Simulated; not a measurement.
# BiSb, PBE: a self-consistent calculation at fixed positions

Program: an electronic-structure code (development build), plane waves with its own PAW datasets. The cell is a known structure type with other elements put in, then strained and with its atoms displaced. It was generated, and needn't be a real material.

## Input

Lengths are in Å, energies in eV and positions fractional. Keys for the starting density, mixing and convergence are left out.

```yaml
crystal:
  lattice:
    - [0.031487, 4.253206, -0.03942]
    - [4.28045, 0.031487, 0.04209]
    - [2.123212, 2.173025, -3.314982]
  atoms:
    - { symbol: Bi, position: [0.951032, 0.966429, 0.053947] }
    - { symbol: Sb, position: [0.456606, 0.464665, 0.096836] }
kpoints:
  mp_grid: { grid: [5, 5, 5], shift: [0.0, 0.0, 0.5] }
magnetization:
  spin_polarized: false
scf:
  occupations: { method: fermi_dirac }
  lower_state_search: "off"
hamiltonian:
  pseudopotentials: { kind: paw }
  xc: pbe
basis:
  ecutwfc: 420
```

## Result

- Free energy: -18880.7390 eV per cell, -9440.3695 eV per atom (its zero depends on the PAW datasets)
- Energy extrapolated to zero smearing: -18880.7214 eV per cell
- Valence electrons: 30
- k-points at the start of the run: 63
- Spin: not polarised

Electrons near each atom are the smooth valence density's integral over a sphere (radii in Å: Bi 1.40, Sb 1.40). The spheres may overlap, only waves up to 11 Å⁻¹ are summed, and the values aren't ionic charges.

| Atom | Electrons |
|---|---|
| Bi 1 | 12.84 |
| Sb 2 | 13.11 |

Long-wave Fourier components of the smooth valence density, as its integral over the cell times exp(-iG·r), in electrons:

| h k l | d, Å | Re | Im |
|---|---|---|---|
| 0 1 0 | 3.629 | -0.76 | -0.27 |
| 1 0 1 | 3.610 | -0.24 | 3.06 |
| 0 1 1 | 3.563 | -0.15 | 2.62 |
| 1 0 0 | 3.549 | -0.88 | 0.09 |
| 0 0 1 | 3.315 | 16.1 | -8.36 |
| 1 1 1 | 3.039 | 16.8 | 0.41 |
| 1 -1 0 | 2.994 | 16.7 | 1.21 |
| 1 -1 1 | 2.253 | 10.9 | -4.84 |
| 1 1 0 | 2.241 | 10.5 | 5.81 |
| 1 1 2 | 2.240 | 10.3 | -5.25 |
| 1 -1 -1 | 2.193 | 9.81 | 6.15 |
| 0 2 1 | 2.140 | 11.1 | -0.63 |
| 2 0 1 | 2.126 | 10.9 | 0.93 |
| 0 1 -1 | 1.980 | -0.26 | -1.98 |

This state isn't known to be the ground state.
